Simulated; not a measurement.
# MnO2H2, r2SCAN +U with spin-orbit coupling: a self-consistent calculation at fixed positions

Program: an electronic-structure code (development build), plane waves with its own PAW datasets. The cell matches entry 1548809 of the Crystallography Open Database, at 1.025 times its volume per atom.

## Input

Lengths are in Å, energies in eV and positions fractional. Keys for the starting density, mixing and convergence are left out.

```yaml
crystal:
  lattice:
    - [1.638284, 2.837589, 0.0]
    - [-1.638284, 2.837589, 0.0]
    - [0.0, 0.0, 4.516624]
  atoms:
    - { symbol: Mn, position: [0.0, 0.0, 0.0], spin: 4.5, spin_axis: [0.0, 0.0, 1.0] }
    - { symbol: O, position: [0.3333, 0.3334, 0.226] }
    - { symbol: O, position: [0.6667, 0.6666, 0.774] }
    - { symbol: H, position: [0.3333, 0.3334, 0.446] }
    - { symbol: H, position: [0.6667, 0.6666, 0.554] }
kpoints:
  mp_grid: { grid: [6, 6, 4], shift: [0.0, 0.0, 0.0] }
magnetization:
  noncollinear: true
  spin_orbit: true
scf:
  occupations: { method: gaussian, width: 0.0352 }
hamiltonian:
  pseudopotentials: { kind: paw_fr }
  xc: r2scan
  hubbard:
    projectors: all-electron-ortho-atomic
    sites: [{ species: Mn, l: d, u: 3.16, j: 0.42 }]
basis:
  ecutwfc: 500
```

## Result

- Free energy: -5073.1515 eV per cell, -1014.6303 eV per atom (its zero depends on the PAW datasets)
- Energy extrapolated to zero smearing: -5073.1515 eV per cell
- Valence electrons: 29
- k-points at the start of the run: 47
- Spin: spinor wavefunctions
- Total spin moment of the cell: about (0.0, 0.0, 5.0) μB

Electrons near each atom are the smooth valence density's integral over a sphere (radii in Å: Mn 1.40, O 0.95, H 0.66). The spheres may overlap, only waves up to 11 Å⁻¹ are summed, and the values aren't ionic charges. The spin moments are the program's own, under a smooth weight round each atom that overlaps its neighbours', so an atom can show some of a neighbour's spin and they needn't add up to the total.

| Atom | Electrons | Spin moment (x, y, z), μB |
|---|---|---|
| Mn 1 | 14.24 | 0.00, 0.00, 4.33 |
| O 2 | 5.90 | 0.00, 0.00, 0.39 |
| O 3 | 5.90 | 0.00, 0.00, 0.39 |
| H 4 | 0.99 | 0.00, 0.00, 0.09 |
| H 5 | 0.99 | 0.00, 0.00, 0.09 |

Eigenvalues of the Hubbard occupation matrices (spin and orbital together):

- Mn 1 3d: 0.01 0.02 0.02 0.09 0.09 0.99 0.99 1.00 1.00 1.00

Long-wave Fourier components of the smooth valence density, as its integral over the cell times exp(-iG·r), in electrons:

| h k l | d, Å | Re | Im |
|---|---|---|---|
| 0 0 1 | 4.517 | 12.7 | 0.00 |
| 0 1 0 | 2.838 | 5.16 | 0.00 |
| 1 0 0 | 2.838 | 5.16 | 0.00 |
| 1 1 0 | 2.838 | 5.16 | 0.00 |
| 0 1 1 | 2.403 | 2.01 | 0.00 |
| 0 1 -1 | 2.403 | 15.6 | 0.00 |
| 1 0 1 | 2.403 | 2.01 | 0.00 |
| 1 0 -1 | 2.403 | 15.6 | 0.00 |
| 1 1 1 | 2.403 | 15.6 | 0.00 |
| 1 1 -1 | 2.403 | 2.01 | 0.00 |
| 0 0 2 | 2.258 | 2.17 | 0.00 |
| 0 1 2 | 1.767 | 7.95 | 0.00 |
| 0 1 -2 | 1.767 | 9.88 | 0.00 |
| 1 0 2 | 1.767 | 7.95 | 0.00 |

This state isn't known to be the ground state.
